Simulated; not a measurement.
# Pb2O2Br, Hartree-Fock: a self-consistent calculation at fixed positions

Program: an electronic-structure code (development build), plane waves with its own PAW datasets. The cell is a known structure type with other elements put in, then strained and with its atoms displaced. It was generated, and needn't be a real material.

## Input

Lengths are in Å, energies in eV and positions fractional. Keys for the starting density, mixing and convergence are left out.

```yaml
crystal:
  lattice:
    - [-0.084873, 4.014294, -0.051855]
    - [4.002231, -0.084873, -0.043606]
    - [2.031171, 2.050914, -6.631037]
  atoms:
    - { symbol: Pb, position: [0.102816, 0.145225, 0.688949] }
    - { symbol: Pb, position: [0.848693, 0.902362, 0.305284] }
    - { symbol: O, position: [0.677888, 0.219232, 0.486384] }
    - { symbol: O, position: [0.292351, 0.788766, 0.496174] }
    - { symbol: Br, position: [0.496546, 0.481727, 0.004388] }
kpoints:
  mp_grid: { grid: [3, 3, 2], shift: [0, 0, 0] }
magnetization:
  spin_polarized: false
scf:
  occupations: { method: fermi_dirac }
hamiltonian:
  pseudopotentials: { kind: paw }
  xc: hf
basis:
  ecutwfc: 420
```

## Result

The hybrid ran on the mesh above. Its free energy and density were then corrected to a 5×5×3 mesh, by adding the change that a PBE run showed between the two meshes.

- Free energy: -27402.5330 eV per cell, -5480.5066 eV per atom (its zero depends on the PAW datasets)
- Valence electrons: 47
- k-points at the start of the run: 10
- Spin: not polarised

Electrons near each atom are the smooth valence density's integral over a sphere (radii in Å: Pb 1.40, O 0.95, Br 1.40). The spheres may overlap, only waves up to 11 Å⁻¹ are summed, and the values aren't ionic charges.

| Atom | Electrons |
|---|---|
| Pb 1 | 11.74 |
| Pb 2 | 11.80 |
| O 3 | 5.76 |
| O 4 | 5.72 |
| Br 5 | 6.11 |

Long-wave Fourier components of the smooth valence density, as its integral over the cell times exp(-iG·r), in electrons:

| h k l | d, Å | Re | Im |
|---|---|---|---|
| 0 0 1 | 6.580 | -14.1 | -0.94 |
| 1 0 1 | 3.865 | 7.35 | 1.96 |
| 0 1 1 | 3.850 | 0.44 | -1.32 |
| 1 0 0 | 3.808 | 4.83 | 1.46 |
| 0 1 0 | 3.802 | 11.1 | -2.49 |
| 0 0 2 | 3.290 | 0.87 | 0.45 |
| 1 0 2 | 3.000 | -21.2 | -3.41 |
| 0 1 2 | 2.989 | -15.0 | 1.70 |
| 0 1 -1 | 2.922 | -17.3 | 1.87 |
| 1 0 -1 | 2.921 | -12.9 | -1.83 |
| 1 -1 0 | 2.894 | 7.52 | 2.95 |
| 1 1 1 | 2.773 | 8.11 | -0.33 |
| 1 -1 1 | 2.652 | 6.27 | -0.15 |
| 1 -1 -1 | 2.647 | 5.87 | -1.02 |

This state isn't known to be the ground state.
